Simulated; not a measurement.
# Sn2Mo6, LDA: a self-consistent calculation at fixed positions

Program: an electronic-structure code (development build), plane waves with its own PAW datasets. The cell is a known structure type with other elements put in, then strained and with its atoms displaced. It was generated, and needn't be a real material.

## Input

Lengths are in Å, energies in eV and positions fractional. Keys for the starting density, mixing and convergence are left out.

```yaml
crystal:
  lattice:
    - [5.214285, -0.006671, -0.047583]
    - [-0.006671, 5.277401, -0.012922]
    - [-0.047583, -0.012922, 5.276927]
  atoms:
    - { symbol: Sn, position: [0.978925, 0.038721, 0.982301] }
    - { symbol: Sn, position: [0.499683, 0.486703, 0.525621] }
    - { symbol: Mo, position: [0.259025, 0.975818, 0.500496], spin: 2, spin_axis: [-0.64895, -0.76055, 0.02084] }
    - { symbol: Mo, position: [0.549266, 0.762932, 0.946173], spin: 2, spin_axis: [-0.70246, -0.70715, 0.08055] }
    - { symbol: Mo, position: [0.710415, 0.071346, 0.522864], spin: 2, spin_axis: [-0.28118, 0.91391, -0.29275] }
    - { symbol: Mo, position: [0.471754, 0.266926, 0.029071], spin: 2, spin_axis: [0.14089, -0.97131, -0.19157] }
    - { symbol: Mo, position: [0.995751, 0.496997, 0.751948], spin: 2, spin_axis: [0.60549, -0.41255, -0.68057] }
    - { symbol: Mo, position: [0.049234, 0.512089, 0.27702], spin: 2, spin_axis: [-0.84776, 0.00688, 0.53033] }
kpoints:
  mp_grid: { grid: [4, 4, 4], shift: [0.5, 0.0, 0.5] }
magnetization:
  noncollinear: true
  spin_orbit: false
scf:
  occupations: { method: fermi_dirac }
hamiltonian:
  pseudopotentials: { kind: paw }
  xc: lda
basis:
  ecutwfc: 420
```

## Result

- Free energy: -40812.1139 eV per cell, -5101.5142 eV per atom (its zero depends on the PAW datasets)
- Energy extrapolated to zero smearing: -40812.0053 eV per cell
- Valence electrons: 112
- k-points at the start of the run: 64
- Spin: spinor wavefunctions, with every site's spin moment under 0.01 μB

Electrons near each atom are the smooth valence density's integral over a sphere (radii in Å: Sn 1.40, Mo 1.40). The spheres may overlap, only waves up to 11 Å⁻¹ are summed, and the values aren't ionic charges.

| Atom | Electrons |
|---|---|
| Sn 1 | 12.58 |
| Sn 2 | 12.79 |
| Mo 3 | 12.67 |
| Mo 4 | 12.65 |
| Mo 5 | 12.86 |
| Mo 6 | 12.63 |
| Mo 7 | 12.69 |
| Mo 8 | 12.64 |

Long-wave Fourier components of the smooth valence density, as its integral over the cell times exp(-iG·r), in electrons:

| h k l | d, Å | Re | Im |
|---|---|---|---|
| 0 1 0 | 5.277 | -1.81 | -6.26 |
| 0 0 1 | 5.276 | -2.45 | 6.66 |
| 1 0 0 | 5.214 | -3.40 | -0.54 |
| 1 0 -1 | 3.743 | 8.75 | 4.77 |
| 0 1 -1 | 3.740 | 5.32 | -0.38 |
| 0 1 1 | 3.722 | -0.62 | 1.67 |
| 1 -1 0 | 3.714 | -3.20 | 3.02 |
| 1 1 0 | 3.704 | -0.42 | 3.41 |
| 1 0 1 | 3.675 | -2.79 | 1.64 |
| 1 1 -1 | 3.055 | -10.5 | -1.98 |
| 1 -1 -1 | 3.050 | 14.4 | 3.63 |
| 1 -1 1 | 3.023 | 8.10 | 6.19 |
| 1 1 1 | 3.009 | 1.59 | -0.20 |
| 0 2 0 | 2.639 | 24.2 | -3.64 |

This state isn't known to be the ground state.
